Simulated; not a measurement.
# Gd6Ni2Fe2, a composed functional +U: a self-consistent calculation at fixed positions

Program: an electronic-structure code (development build), plane waves with its own PAW datasets. The cell is a known structure type with other elements put in, then strained and with its atoms displaced. It was generated, and needn't be a real material.

## Input

Lengths are in Å, energies in eV and positions fractional. Keys for the starting density, mixing and convergence are left out.

```yaml
crystal:
  lattice:
    - [0.068614, 3.719339, 0.092008]
    - [6.398713, -1.739003, -0.180809]
    - [3.172207, -0.16141, -8.932219]
  atoms:
    - { symbol: Gd, position: [0.37969, 0.725935, 0.01234] }
    - { symbol: Gd, position: [0.559549, 0.27686, 0.995987] }
    - { symbol: Gd, position: [0.375161, 0.729867, 0.379644] }
    - { symbol: Gd, position: [0.627435, 0.253169, 0.632273] }
    - { symbol: Gd, position: [0.090509, 0.191591, 0.321025] }
    - { symbol: Gd, position: [0.86109, 0.775972, 0.67707] }
    - { symbol: Ni, position: [0.040178, 0.046611, 0.863883] }
    - { symbol: Ni, position: [0.963519, 0.961779, 0.155268] }
    - { symbol: Fe, position: [0.259204, 0.475408, 0.75235] }
    - { symbol: Fe, position: [0.734122, 0.543152, 0.231585] }
kpoints:
  mp_grid: { grid: [5, 3, 2], shift: [0.5, 0.0, 0.5] }
magnetization:
  spin_polarized: false
scf:
  occupations: { method: gaussian, width: 0.0495 }
hamiltonian:
  pseudopotentials: { kind: paw }
  xc:
    exchange: { pbe: { weight: 1.0, kappa: 0.998, mu: 0.1273 } }
    correlation: { pbe: { weight: 1.0, beta: 0.0384 } }
  hubbard:
    projectors: all-electron-ortho-atomic
    sites:
      - { species: Fe, l: d, u_eff: 3.41 }
      - { species: Gd, l: f, u_eff: 2.21 }
      - { species: Ni, l: d, u_eff: 1.45 }
basis:
  ecutwfc: 420
```

## Result

- Free energy: -75906.1778 eV per cell, -7590.6178 eV per atom (its zero depends on the PAW datasets)
- Energy extrapolated to zero smearing: -75906.1699 eV per cell
- Valence electrons: 176
- k-points at the start of the run: 15
- Spin: not polarised

Electrons near each atom are the smooth valence density's integral over a sphere (radii in Å: Gd 1.40, Ni 1.38, Fe 1.40). The spheres may overlap, only waves up to 11 Å⁻¹ are summed, and the values aren't ionic charges.

| Atom | Electrons |
|---|---|
| Gd 1 | 16.07 |
| Gd 2 | 16.08 |
| Gd 3 | 16.01 |
| Gd 4 | 15.98 |
| Gd 5 | 16.08 |
| Gd 6 | 16.09 |
| Ni 7 | 17.75 |
| Ni 8 | 17.85 |
| Fe 9 | 15.89 |
| Fe 10 | 15.80 |

Eigenvalues of the Hubbard occupation matrices (for one spin):

- Gd 1 4f: 0.01 0.01 0.02 0.85 0.95 0.97 0.98
- Gd 2 4f: 0.01 0.01 0.02 0.87 0.95 0.97 0.97
- Gd 3 4f: 0.01 0.01 0.01 0.91 0.94 0.96 0.97
- Gd 4 4f: 0.01 0.01 0.01 0.92 0.95 0.96 0.96
- Gd 5 4f: 0.01 0.01 0.01 0.91 0.94 0.96 0.96
- Gd 6 4f: 0.01 0.01 0.02 0.89 0.93 0.96 0.98
- Ni 7 3d: 0.86 0.88 0.90 0.91 0.92
- Ni 8 3d: 0.85 0.88 0.89 0.92 0.93
- Fe 9 3d: 0.51 0.66 0.74 0.80 0.85
- Fe 10 3d: 0.51 0.59 0.79 0.82 0.85

Long-wave Fourier components of the smooth valence density, as its integral over the cell times exp(-iG·r), in electrons:

| h k l | d, Å | Re | Im |
|---|---|---|---|
| 0 0 1 | 8.855 | 18.5 | -1.25 |
| 0 1 1 | 6.078 | 21.0 | -5.14 |
| 0 1 0 | 6.011 | 4.43 | 1.57 |
| 0 0 2 | 4.428 | -25.4 | -3.37 |
| 0 1 2 | 4.387 | 14.9 | 3.68 |
| 0 1 -1 | 4.312 | 1.38 | 1.45 |
| 1 0 0 | 3.602 | 7.50 | -1.41 |
| 1 -1 0 | 3.497 | 31.4 | 1.10 |
| 1 -1 -1 | 3.435 | 10.4 | -1.12 |
| 1 0 1 | 3.406 | 5.29 | -6.57 |
| 1 0 -1 | 3.271 | -2.19 | -1.15 |
| 0 2 1 | 3.215 | 7.47 | -0.90 |
| 0 1 3 | 3.126 | 1.75 | 4.92 |
| 1 -1 1 | 3.097 | 11.6 | -6.89 |

This state isn't known to be the ground state.
